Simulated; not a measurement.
# Na2F2, a composed functional: a self-consistent calculation at fixed positions

Program: an electronic-structure code (development build), plane waves with its own PAW datasets. The cell is strained, with displaced atoms. It was generated, and needn't be a real material.

## Input

Lengths are in Å, energies in eV and positions fractional. Keys for the starting density, mixing and convergence are left out.

```yaml
crystal:
  lattice:
    - [-2.25821, 4.505744, 2.232762]
    - [2.28181, -0.003035, 2.262432]
    - [2.270435, 2.254815, 0.00834]
  atoms:
    - { symbol: Na, position: [0.003795, 0.948241, 0.011112] }
    - { symbol: Na, position: [0.494209, 0.469956, 0.032881] }
    - { symbol: F, position: [0.244263, 0.736751, 0.506019] }
    - { symbol: F, position: [0.764983, 0.223981, 0.482115] }
kpoints:
  mp_grid: { grid: [2, 4, 4], shift: [0, 0, 0] }
magnetization:
  spin_polarized: false
scf:
  occupations: { method: methfessel_paxton, width: 0.0711 }
hamiltonian:
  pseudopotentials: { kind: paw }
  xc:
    exchange: pbe
    correlation: pbe
    exx: { coeff: 0.279, omega: 0.184 }
basis:
  ecutwfc: 420
```

## Result

The hybrid ran on the mesh above. Its free energy and density were then corrected to a 4×7×7 mesh, by adding the change that a PBE run showed between the two meshes.

- Free energy: -4594.7941 eV per cell, -1148.6985 eV per atom (its zero depends on the PAW datasets)
- Valence electrons: 32
- k-points at the start of the run: 20
- Spin: not polarised

Electrons near each atom are the smooth valence density's integral over a sphere (radii in Å: Na 1.40, F 0.96). The spheres may overlap, only waves up to 11 Å⁻¹ are summed, and the values aren't ionic charges.

| Atom | Electrons |
|---|---|
| Na 1 | 8.62 |
| Na 2 | 8.50 |
| F 3 | 6.79 |
| F 4 | 6.78 |

Long-wave Fourier components of the smooth valence density, as its integral over the cell times exp(-iG·r), in electrons:

| h k l | d, Å | Re | Im |
|---|---|---|---|
| 1 0 0 | 5.193 | 0.89 | -0.49 |
| 0 1 1 | 2.741 | -1.42 | 1.54 |
| 0 1 0 | 2.727 | 0.21 | 0.90 |
| 1 0 1 | 2.720 | 0.17 | 0.49 |
| 1 -1 0 | 2.619 | 2.02 | -1.56 |
| 1 1 1 | 2.614 | 2.24 | 0.21 |
| 0 0 1 | 2.602 | 2.20 | -2.12 |
| 2 0 0 | 2.596 | 2.39 | 0.75 |
| 1 -1 -1 | 2.270 | 20.3 | -3.00 |
| 2 0 1 | 2.255 | 20.6 | -1.64 |
| 1 1 0 | 2.251 | 20.3 | 3.87 |
| 2 -1 0 | 2.080 | -1.73 | -1.11 |
| 2 1 1 | 2.069 | -0.23 | 0.82 |
| 1 0 -1 | 2.065 | -1.00 | -0.99 |

This state isn't known to be the ground state.
